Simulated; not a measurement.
# O3PbTi, r2SCAN: a self-consistent calculation at fixed positions

Program: an electronic-structure code (development build), plane waves with its own PAW datasets. The cell is strained, with displaced atoms. It was generated, and needn't be a real material.

## Input

Lengths are in Å, energies in eV and positions fractional. Keys for the starting density, mixing and convergence are left out.

```yaml
crystal:
  lattice:
    - [3.86614153, 0.04879869, -0.06521127]
    - [0.04879869, 3.83404319, 0.04245449]
    - [-0.06906825, 0.0449655, 4.07297486]
  atoms:
    - { symbol: O, position: [0.50078877, 0.99904918, 0.61381493] }
    - { symbol: O, position: [0.00149033, 0.50384416, 0.61473205] }
    - { symbol: O, position: [0.49758596, 0.49628003, 0.12799403] }
    - { symbol: Pb, position: [0.00428793, 0.00189367, 0.00142529] }
    - { symbol: Ti, position: [0.49803594, 0.50054066, 0.52342882] }
kpoints:
  mp_grid: { grid: [5, 5, 5], shift: [0.5, 0.0, 0.5] }
magnetization:
  spin_polarized: false
scf:
  occupations: { method: methfessel_paxton, width: 0.0219 }
  lower_state_search: "off"
hamiltonian:
  pseudopotentials: { kind: paw }
  xc: r2scan
basis:
  ecutwfc: 500
```

## Result

- Free energy: -16135.4270 eV per cell, -3227.0854 eV per atom (its zero depends on the PAW datasets)
- Energy extrapolated to zero smearing: -16135.4270 eV per cell
- Valence electrons: 44
- k-points at the start of the run: 63
- Spin: not polarised

Electrons near each atom are the smooth valence density's integral over a sphere (radii in Å: O 0.95, Pb 1.40, Ti 1.40). The spheres may overlap, only waves up to 11 Å⁻¹ are summed, and the values aren't ionic charges.

| Atom | Electrons |
|---|---|
| O 1 | 5.78 |
| O 2 | 5.77 |
| O 3 | 5.88 |
| Pb 4 | 11.87 |
| Ti 5 | 12.73 |

Long-wave Fourier components of the smooth valence density, as the integral over the cell of the density times exp(-iG·r), in electrons:

| h k l | d, Å | Re | Im |
|---|---|---|---|
| 0 0 1 | 4.070 | -3.37 | 4.24 |
| 1 0 0 | 3.864 | -4.34 | -0.46 |
| 0 1 0 | 3.832 | -4.33 | -0.04 |
| 1 0 -1 | 2.851 | 10.9 | -2.21 |
| 0 1 1 | 2.822 | 10.6 | 1.75 |
| 0 1 -1 | 2.759 | 10.7 | -2.25 |
| 1 1 0 | 2.757 | 9.22 | 0.10 |
| 1 0 1 | 2.756 | 10.5 | 1.88 |
| 1 -1 0 | 2.686 | 8.98 | -0.05 |
| 1 1 -1 | 2.291 | 7.75 | 6.43 |
| 1 -1 -1 | 2.284 | 7.76 | 6.48 |
| 1 1 1 | 2.274 | 7.69 | -6.87 |
| 1 -1 1 | 2.202 | 7.29 | -6.55 |
| 0 0 2 | 2.035 | 9.76 | -10.9 |

This state isn't known to be the ground state.
